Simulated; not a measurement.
# Zr4O11PBa4, r2SCAN: a self-consistent calculation at fixed positions

Program: an electronic-structure code (development build), plane waves with its own PAW datasets. The cell is a crystal's, with a point defect. It was generated, and needn't be a real material.

## Input

Lengths are in Å, energies in eV and positions fractional. Keys for the starting density, mixing and convergence are left out.

```yaml
crystal:
  lattice:
    - [4.15453951, 4.15453951, 0.0]
    - [-4.15453951, 4.15453951, 0.0]
    - [0.0, 0.0, 8.30907903]
  atoms:
    - { symbol: Zr, position: [0.0, 0.0, 0.0] }
    - { symbol: Zr, position: [0.0, 0.0, 0.5] }
    - { symbol: Zr, position: [0.5, 0.5, 0.0] }
    - { symbol: Zr, position: [0.5, 0.5, 0.5] }
    - { symbol: O, position: [0.25, 0.75, 0.0] }
    - { symbol: O, position: [0.25, 0.75, 0.5] }
    - { symbol: O, position: [0.75, 0.25, 0.0] }
    - { symbol: O, position: [0.75, 0.25, 0.5] }
    - { symbol: O, position: [0.25, 0.25, 0.0] }
    - { symbol: O, position: [0.25, 0.25, 0.5] }
    - { symbol: O, position: [0.75, 0.75, 0.0] }
    - { symbol: O, position: [0.75, 0.75, 0.5] }
    - { symbol: O, position: [0.0, 0.0, 0.25] }
    - { symbol: O, position: [0.0, 0.0, 0.75] }
    - { symbol: O, position: [0.5, 0.5, 0.25] }
    - { symbol: P, position: [0.5, 0.5, 0.75], spin: 1.0 }
    - { symbol: Ba, position: [0.5, 0.0, 0.25] }
    - { symbol: Ba, position: [0.5, 0.0, 0.75] }
    - { symbol: Ba, position: [0.0, 0.5, 0.25] }
    - { symbol: Ba, position: [0.0, 0.5, 0.75] }
kpoints:
  mp_grid: { grid: [3, 3, 2], shift: [0.5, 0.5, 0.5] }
magnetization:
  spin_polarized: true
scf:
  occupations: { method: fermi_dirac, width: 0.0154 }
hamiltonian:
  pseudopotentials: { kind: paw }
  xc: r2scan
basis:
  ecutwfc: 500
```

## Result

- Free energy: -47682.5592 eV per cell, -2384.1280 eV per atom (its zero depends on the PAW datasets)
- Energy extrapolated to zero smearing: -47682.5592 eV per cell
- Valence electrons: 159
- k-points at the start of the run: 3
- Spin: collinear
- Total spin moment of the cell: about 1.0 μB

Electrons near each atom are the smooth valence density's integral over a sphere (radii in Å: Zr 1.40, O 0.95, P 1.39, Ba 1.40). The spheres may overlap, only waves up to 11 Å⁻¹ are summed, and the values aren't ionic charges. The spin moments are the program's own, from other spheres that don't overlap.

| Atom | Electrons | Spin moment, μB |
|---|---|---|
| Zr 1 | 10.52 | 0.00 |
| Zr 2 | 10.52 | 0.00 |
| Zr 3 | 10.86 | 0.08 |
| Zr 4 | 10.86 | 0.08 |
| O 5 | 5.78 | 0.01 |
| O 6 | 5.78 | 0.01 |
| O 7 | 5.78 | 0.01 |
| O 8 | 5.78 | 0.01 |
| O 9 | 5.78 | 0.01 |
| O 10 | 5.78 | 0.01 |
| O 11 | 5.78 | 0.01 |
| O 12 | 5.78 | 0.01 |
| O 13 | 5.78 | 0.00 |
| O 14 | 5.78 | 0.00 |
| O 15 | 5.74 | 0.20 |
| P 16 | 5.72 | 0.29 |
| Ba 17 | 7.37 | 0.00 |
| Ba 18 | 7.45 | 0.00 |
| Ba 19 | 7.37 | 0.00 |
| Ba 20 | 7.45 | 0.00 |

Long-wave Fourier components of the smooth valence density, as its integral over the cell times exp(-iG·r), in electrons:

| h k l | d, Å | Re | Im |
|---|---|---|---|
| 0 0 1 | 8.309 | 0.00 | -1.30 |
| 0 1 0 | 5.875 | 1.66 | 0.00 |
| 1 0 0 | 5.875 | 1.66 | 0.00 |
| 0 1 1 | 4.797 | 0.00 | 1.90 |
| 0 1 -1 | 4.797 | 0.00 | -1.90 |
| 1 0 1 | 4.797 | 0.00 | 1.90 |
| 1 0 -1 | 4.797 | 0.00 | -1.90 |
| 0 0 2 | 4.154 | 33.0 | 0.00 |
| 1 1 0 | 4.154 | 28.7 | 0.00 |
| 1 -1 0 | 4.154 | 28.7 | 0.00 |
| 1 1 1 | 3.716 | 0.00 | -2.34 |
| 1 1 -1 | 3.716 | 0.00 | 2.34 |
| 1 -1 1 | 3.716 | 0.00 | -2.34 |
| 1 -1 -1 | 3.716 | 0.00 | 2.34 |

This state isn't known to be the ground state.
